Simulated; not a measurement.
# Cu2S4Al2, PBE: a self-consistent calculation at fixed positions

Program: an electronic-structure code (development build), plane waves with its own PAW datasets. The cell is a known structure type with other elements put in, then strained and with its atoms displaced. It was generated, and needn't be a real material.

## Input

Lengths are in Å, energies in eV and positions fractional. Keys for the starting density, mixing and convergence are left out.

```yaml
crystal:
  lattice:
    - [0.073945, -0.120296, 5.584951]
    - [3.686825, -3.815974, 2.917327]
    - [3.507869, 3.710963, -2.822269]
  atoms:
    - { symbol: Cu, position: [0.245191, 0.995919, 0.034746] }
    - { symbol: Cu, position: [0.739365, 0.969185, 0.993267] }
    - { symbol: S, position: [0.66828, 0.527721, 0.859221] }
    - { symbol: S, position: [0.191258, 0.147117, 0.499189] }
    - { symbol: S, position: [0.352079, 0.502579, 0.168696] }
    - { symbol: S, position: [0.817473, 0.791988, 0.489648] }
    - { symbol: Al, position: [0.732545, 0.481779, 0.527079] }
    - { symbol: Al, position: [0.254104, 0.482474, 0.440126] }
kpoints:
  mp_grid: { grid: [4, 4, 4], shift: [0.0, 0.5, 0.5] }
magnetization:
  spin_polarized: false
scf:
  occupations: { method: fermi_dirac }
  lower_state_search: "off"
hamiltonian:
  pseudopotentials: { kind: paw }
  xc: pbe
basis:
  ecutwfc: 420
```

## Result

- Free energy: -17934.8518 eV per cell, -2241.8565 eV per atom (its zero depends on the PAW datasets)
- Energy extrapolated to zero smearing: -17934.8475 eV per cell
- Valence electrons: 68
- k-points at the start of the run: 32
- Spin: not polarised

Electrons near each atom are the smooth valence density's integral over a sphere (radii in Å: Cu 1.40, S 1.32, Al 1.40). The spheres may overlap, only waves up to 11 Å⁻¹ are summed, and the values aren't ionic charges.

| Atom | Electrons |
|---|---|
| Cu 1 | 17.94 |
| Cu 2 | 17.93 |
| S 3 | 5.44 |
| S 4 | 5.31 |
| S 5 | 5.66 |
| S 6 | 5.40 |
| Al 7 | 3.00 |
| Al 8 | 2.80 |

Long-wave Fourier components of the smooth valence density, as the integral over the cell of the density times exp(-iG·r), in electrons:

| h k l | d, Å | Re | Im |
|---|---|---|---|
| 0 1 0 | 5.230 | 25.5 | 5.04 |
| 0 0 1 | 5.086 | 26.6 | -4.06 |
| 1 1 -1 | 4.548 | 1.45 | 1.17 |
| 1 1 0 | 4.464 | -4.64 | -2.05 |
| 1 0 0 | 4.368 | -2.10 | 0.20 |
| 1 0 -1 | 4.355 | 4.32 | 0.71 |
| 0 1 -1 | 3.700 | 26.0 | 5.64 |
| 0 1 1 | 3.595 | 25.3 | 1.10 |
| 1 2 -1 | 2.922 | 6.19 | 0.50 |
| 1 2 0 | 2.874 | -11.6 | -2.55 |
| 1 1 -2 | 2.842 | -3.13 | 1.02 |
| 1 -1 0 | 2.798 | 9.39 | -1.04 |
| 2 1 -1 | 2.790 | -18.4 | -8.42 |
| 1 1 1 | 2.781 | 1.22 | -0.96 |

This state isn't known to be the ground state.
